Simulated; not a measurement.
# K4Ge6, a composed functional: a self-consistent calculation at fixed positions

Program: an electronic-structure code (development build), plane waves with its own PAW datasets. The cell is a known structure type with other elements put in, then strained and with its atoms displaced. It was generated, and needn't be a real material.

## Input

Lengths are in Å, energies in eV and positions fractional. Keys for the starting density, mixing and convergence are left out.

```yaml
crystal:
  lattice:
    - [0.007313, 0.007109, 6.396801]
    - [6.49272, -3.445124, 3.202008]
    - [6.480873, 3.436549, -3.187163]
  atoms:
    - { symbol: K, position: [0.353107, 0.012588, 0.703948] }
    - { symbol: K, position: [0.645663, 0.988495, 0.296721] }
    - { symbol: K, position: [0.164492, 0.691369, 0.012963] }
    - { symbol: K, position: [0.814832, 0.320814, 0.969145] }
    - { symbol: Ge, position: [0.232632, 0.498476, 0.502892] }
    - { symbol: Ge, position: [0.738734, 0.514708, 0.488863] }
    - { symbol: Ge, position: [0.305715, 0.787584, 0.40824] }
    - { symbol: Ge, position: [0.682346, 0.213479, 0.579628] }
    - { symbol: Ge, position: [0.198296, 0.401109, 0.802098] }
    - { symbol: Ge, position: [0.813901, 0.569861, 0.219622] }
kpoints:
  mp_grid: { grid: [2, 2, 2], shift: [0, 0, 0] }
magnetization:
  spin_polarized: false
scf:
  occupations: { method: fermi_dirac }
hamiltonian:
  pseudopotentials: { kind: paw }
  xc: { exchange: pbe, correlation: pbe, exx: { coeff: 0.375 } }
basis:
  ecutwfc: 420
```

## Result

The hybrid ran on the mesh above. Its free energy and density were then corrected to a 4×3×3 mesh, by adding the change that a PBE run showed between the two meshes.

- Free energy: -31934.0216 eV per cell, -3193.4022 eV per atom (its zero depends on the PAW datasets)
- Valence electrons: 120
- k-points at the start of the run: 8
- Spin: not polarised

Electrons near each atom are the smooth valence density's integral over a sphere (radii in Å: K 1.40, Ge 1.40). The spheres may overlap, only waves up to 11 Å⁻¹ are summed, and the values aren't ionic charges.

| Atom | Electrons |
|---|---|
| K 1 | 7.83 |
| K 2 | 7.85 |
| K 3 | 7.84 |
| K 4 | 7.83 |
| Ge 5 | 13.17 |
| Ge 6 | 13.20 |
| Ge 7 | 12.87 |
| Ge 8 | 12.81 |
| Ge 9 | 12.89 |
| Ge 10 | 12.97 |

Long-wave Fourier components of the smooth valence density, as its integral over the cell times exp(-iG·r), in electrons:

| h k l | d, Å | Re | Im |
|---|---|---|---|
| 0 1 1 | 6.487 | 32.7 | -0.05 |
| 0 1 0 | 6.088 | -32.0 | -0.80 |
| 0 0 1 | 6.081 | -29.8 | -1.07 |
| 1 1 0 | 5.742 | -1.26 | -0.18 |
| 1 0 -1 | 5.732 | -2.12 | -0.68 |
| 1 0 0 | 4.693 | -2.12 | -0.26 |
| 1 1 -1 | 4.682 | 2.78 | 1.03 |
| 1 1 1 | 3.804 | -19.0 | -0.56 |
| 1 2 0 | 3.801 | 20.4 | 3.81 |
| 1 -1 -1 | 3.801 | 19.2 | -1.88 |
| 1 0 -2 | 3.792 | -16.6 | -1.03 |
| 0 2 1 | 3.665 | -26.0 | 0.31 |
| 0 1 2 | 3.660 | -27.6 | -2.40 |
| 1 2 1 | 3.586 | -0.24 | -0.40 |

This state isn't known to be the ground state.
